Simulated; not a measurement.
# HoS2Rb, PBE: a self-consistent calculation at fixed positions

Program: an electronic-structure code (development build), plane waves with its own PAW datasets. The cell is strained, with displaced atoms. It was generated, and needn't be a real material.

## Input

Lengths are in Å, energies in eV and positions fractional. Keys for the starting density, mixing and convergence are left out.

```yaml
crystal:
  lattice:
    - [1.955054, 3.37314, 0.036114]
    - [-1.955755, 3.373544, 0.023293]
    - [0.024417, -2.1842, 7.328681]
  atoms:
    - { symbol: Ho, position: [0.508583, 0.51005, 0.497896], spin: 0.08 }
    - { symbol: S, position: [0.311325, 0.178521, 0.69227] }
    - { symbol: S, position: [0.786223, 0.788757, 0.305363] }
    - { symbol: Rb, position: [0.959724, 0.996194, 0.007243] }
kpoints:
  mp_grid: { grid: [5, 5, 3], shift: [0.0, 0.0, 0.5] }
magnetization:
  spin_polarized: true
scf:
  occupations: { method: fermi_dirac }
  lower_state_search: "off"
hamiltonian:
  pseudopotentials: { kind: paw }
  xc: pbe
basis:
  ecutwfc: 420
```

## Result

- Free energy: -16397.2778 eV per cell, -4099.3195 eV per atom (its zero depends on the PAW datasets)
- Valence electrons: 42
- Spin: collinear
- Total spin moment of the cell: about 4.0 μB

Electrons near each atom are the smooth valence density's integral over a sphere (radii in Å: Ho 1.40, S 1.32, Rb 1.40). The spheres may overlap, only waves up to 11 Å⁻¹ are summed, and the values aren't ionic charges. The spin moments are the program's own, from other spheres that don't overlap.

| Atom | Electrons | Spin moment, μB |
|---|---|---|
| Ho 1 | 18.96 | 3.81 |
| S 2 | 5.48 | 0.04 |
| S 3 | 5.49 | 0.04 |
| Rb 4 | 7.53 | 0.00 |

Long-wave Fourier components of the smooth valence density, as its integral over the cell times exp(-iG·r), in electrons:

| h k l | d, Å | Re | Im |
|---|---|---|---|
| 0 0 1 | 7.348 | -15.2 | -0.62 |
| 0 0 2 | 3.674 | 14.8 | -0.15 |
| 1 0 0 | 3.351 | -10.3 | 2.12 |
| 0 1 0 | 3.346 | -7.39 | 1.27 |
| 1 1 -1 | 3.325 | -9.18 | 3.23 |
| 1 1 0 | 3.241 | 12.7 | 0.80 |
| 0 1 -1 | 3.232 | 12.6 | -1.36 |
| 1 0 -1 | 3.221 | 13.2 | 2.12 |
| 1 0 1 | 2.902 | 21.8 | -1.18 |
| 0 1 1 | 2.888 | 20.9 | -0.30 |
| 1 1 -2 | 2.854 | 20.9 | -1.44 |
| 1 1 1 | 2.702 | -6.39 | 1.62 |
| 0 1 -2 | 2.680 | -7.28 | 1.66 |
| 1 0 -2 | 2.665 | -6.13 | 1.19 |

This state isn't known to be the ground state. An open f shell has many self-consistent states, and a run often ends in a higher one.
